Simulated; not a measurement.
# Pt8Tb2B2, PBE: a self-consistent calculation at fixed positions

Program: an electronic-structure code (development build), plane waves with its own PAW datasets. The cell is a known structure type with other elements put in, then strained and with its atoms displaced. It was generated, and needn't be a real material.

## Input

Lengths are in Å, energies in eV and positions fractional. Keys for the starting density, mixing and convergence are left out.

```yaml
crystal:
  lattice:
    - [2.703734, 4.727921, -0.001978]
    - [-2.915661, 4.850278, -0.032936]
    - [0.041007, -0.0267, 7.437409]
  atoms:
    - { symbol: Pt, position: [0.46396, 0.501992, 0.308903] }
    - { symbol: Pt, position: [0.504266, 0.004025, 0.298049] }
    - { symbol: Pt, position: [0.983564, 0.49934, 0.302608] }
    - { symbol: Pt, position: [0.996046, 0.495237, 0.679018] }
    - { symbol: Pt, position: [0.49934, 0.02162, 0.708174] }
    - { symbol: Pt, position: [0.479241, 0.519879, 0.702071] }
    - { symbol: Tb, position: [0.017676, 0.001396, 0.511842], spin: 6.0 }
    - { symbol: Pt, position: [0.340554, 0.322312, 0.018507] }
    - { symbol: Pt, position: [0.672661, 0.656596, 0.016641] }
    - { symbol: Tb, position: [0.035101, 0.001986, 0.997054], spin: -6.0 }
    - { symbol: B, position: [0.330518, 0.325991, 0.505325] }
    - { symbol: B, position: [0.696489, 0.660125, 0.491218] }
kpoints:
  mp_grid: { grid: [4, 4, 3], shift: [0.5, 0.0, 0.5] }
magnetization:
  spin_polarized: true
scf:
  occupations: { method: gaussian, width: 0.2998 }
hamiltonian:
  pseudopotentials: { kind: paw }
  xc: pbe
basis:
  ecutwfc: 420
```

## Result

- Free energy: -120391.4834 eV per cell, -10032.6236 eV per atom (its zero depends on the PAW datasets)
- Energy extrapolated to zero smearing: -120391.1767 eV per cell
- Valence electrons: 188
- k-points at the start of the run: 24
- Spin: collinear
- Total spin moment of the cell: about -0.1 μB

Electrons near each atom are the smooth valence density's integral over a sphere (radii in Å: Pt 1.40, Tb 1.40, B 1.15). The spheres may overlap, only waves up to 11 Å⁻¹ are summed, and the values aren't ionic charges. The spin moments are the program's own, from other spheres that don't overlap.

| Atom | Electrons | Spin moment, μB |
|---|---|---|
| Pt 1 | 17.26 | 0.00 |
| Pt 2 | 17.20 | 0.00 |
| Pt 3 | 17.40 | 0.00 |
| Pt 4 | 17.36 | 0.00 |
| Pt 5 | 17.11 | 0.00 |
| Pt 6 | 17.12 | 0.00 |
| Tb 7 | 16.74 | 5.78 |
| Pt 8 | 17.04 | -0.01 |
| Pt 9 | 16.98 | -0.01 |
| Tb 10 | 16.60 | -5.78 |
| B 11 | 3.39 | 0.00 |
| B 12 | 3.36 | 0.00 |

Long-wave Fourier components of the smooth valence density, as its integral over the cell times exp(-iG·r), in electrons:

| h k l | d, Å | Re | Im |
|---|---|---|---|
| 0 0 1 | 7.437 | -4.84 | -2.25 |
| 0 1 0 | 4.939 | -16.0 | -2.23 |
| 1 1 0 | 4.786 | -16.8 | -2.08 |
| 1 0 0 | 4.753 | -15.6 | -7.19 |
| 0 1 -1 | 4.139 | -0.09 | -3.88 |
| 0 1 1 | 4.090 | 0.37 | 2.60 |
| 1 1 -1 | 4.037 | -3.57 | -6.83 |
| 1 0 1 | 4.015 | -5.60 | 1.47 |
| 1 1 1 | 4.012 | -1.57 | 0.94 |
| 1 0 -1 | 3.995 | -6.65 | -1.71 |
| 0 0 2 | 3.719 | -4.45 | -6.94 |
| 0 1 -2 | 2.989 | 25.7 | -2.79 |
| 0 1 2 | 2.952 | 23.9 | 1.87 |
| 1 1 -2 | 2.946 | 27.3 | -9.41 |

This state isn't known to be the ground state. An open f shell has many self-consistent states, and a run often ends in a higher one.
